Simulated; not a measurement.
# O8S2Ni2, PBEsol: a self-consistent calculation at fixed positions

Program: an electronic-structure code (development build), plane waves with its own PAW datasets. The cell is a known structure type with other elements put in, at an estimated volume. It was generated, and needn't be a real material.

## Input

Lengths are in Å, energies in eV and positions fractional. Keys for the starting density, mixing and convergence are left out.

```yaml
crystal:
  lattice:
    - [2.629008, 3.936704, 0.0]
    - [2.629008, -3.936704, 0.0]
    - [0.0, 0.0, -6.177148]
  atoms:
    - { symbol: O, position: [0.718, 0.772, 0.75] }
    - { symbol: O, position: [0.282, 0.228, 0.25] }
    - { symbol: O, position: [0.772, 0.718, 0.25] }
    - { symbol: O, position: [0.228, 0.282, 0.75] }
    - { symbol: O, position: [0.243, 0.757, 0.978] }
    - { symbol: O, position: [0.757, 0.243, 0.478] }
    - { symbol: O, position: [0.757, 0.243, 0.022] }
    - { symbol: O, position: [0.243, 0.757, 0.522] }
    - { symbol: S, position: [0.354, 0.646, 0.75] }
    - { symbol: S, position: [0.646, 0.354, 0.25] }
    - { symbol: Ni, position: [0.0, 0.0, 0.0] }
    - { symbol: Ni, position: [0.0, 0.0, 0.5] }
kpoints:
  mp_grid: { grid: [4, 4, 3], shift: [0.5, 0.5, 0.5] }
magnetization:
  spin_polarized: false
scf:
  occupations: { method: fermi_dirac }
  lower_state_search: "off"
hamiltonian:
  pseudopotentials: { kind: paw }
  xc: pbesol
basis:
  ecutwfc: 420
```

## Result

- Free energy: -17856.3384 eV per cell, -1488.0282 eV per atom (its zero depends on the PAW datasets)
- Energy extrapolated to zero smearing: -17856.2246 eV per cell
- Valence electrons: 96
- k-points at the start of the run: 12
- Spin: not polarised

Electrons near each atom are the smooth valence density's integral over a sphere (radii in Å: O 0.95, S 1.32, Ni 1.38). The spheres may overlap, only waves up to 11 Å⁻¹ are summed, and the values aren't ionic charges.

| Atom | Electrons |
|---|---|
| O 1 | 5.77 |
| O 2 | 5.77 |
| O 3 | 5.77 |
| O 4 | 5.77 |
| O 5 | 5.67 |
| O 6 | 5.67 |
| O 7 | 5.67 |
| O 8 | 5.67 |
| S 9 | 7.69 |
| S 10 | 7.69 |
| Ni 11 | 18.02 |
| Ni 12 | 18.02 |

Long-wave Fourier components of the smooth valence density, as its integral over the cell times exp(-iG·r), in electrons:

| h k l | d, Å | Re | Im |
|---|---|---|---|
| 0 1 0 | 4.373 | 26.6 | 0.00 |
| 1 0 0 | 4.373 | 26.6 | 0.00 |
| 1 -1 0 | 3.937 | 26.9 | 0.00 |
| 0 1 1 | 3.569 | -7.31 | 0.00 |
| 0 1 -1 | 3.569 | 7.31 | 0.00 |
| 1 0 1 | 3.569 | 7.31 | 0.00 |
| 1 0 -1 | 3.569 | -7.31 | 0.00 |
| 1 -1 1 | 3.320 | -10.9 | 0.00 |
| 1 -1 -1 | 3.320 | 10.9 | 0.00 |
| 0 0 2 | 3.089 | 22.1 | 0.00 |
| 1 1 0 | 2.629 | 28.4 | 0.00 |
| 0 1 2 | 2.523 | 27.8 | 0.00 |
| 0 1 -2 | 2.523 | 27.8 | 0.00 |
| 1 0 2 | 2.523 | 27.8 | 0.00 |

This state isn't known to be the ground state.
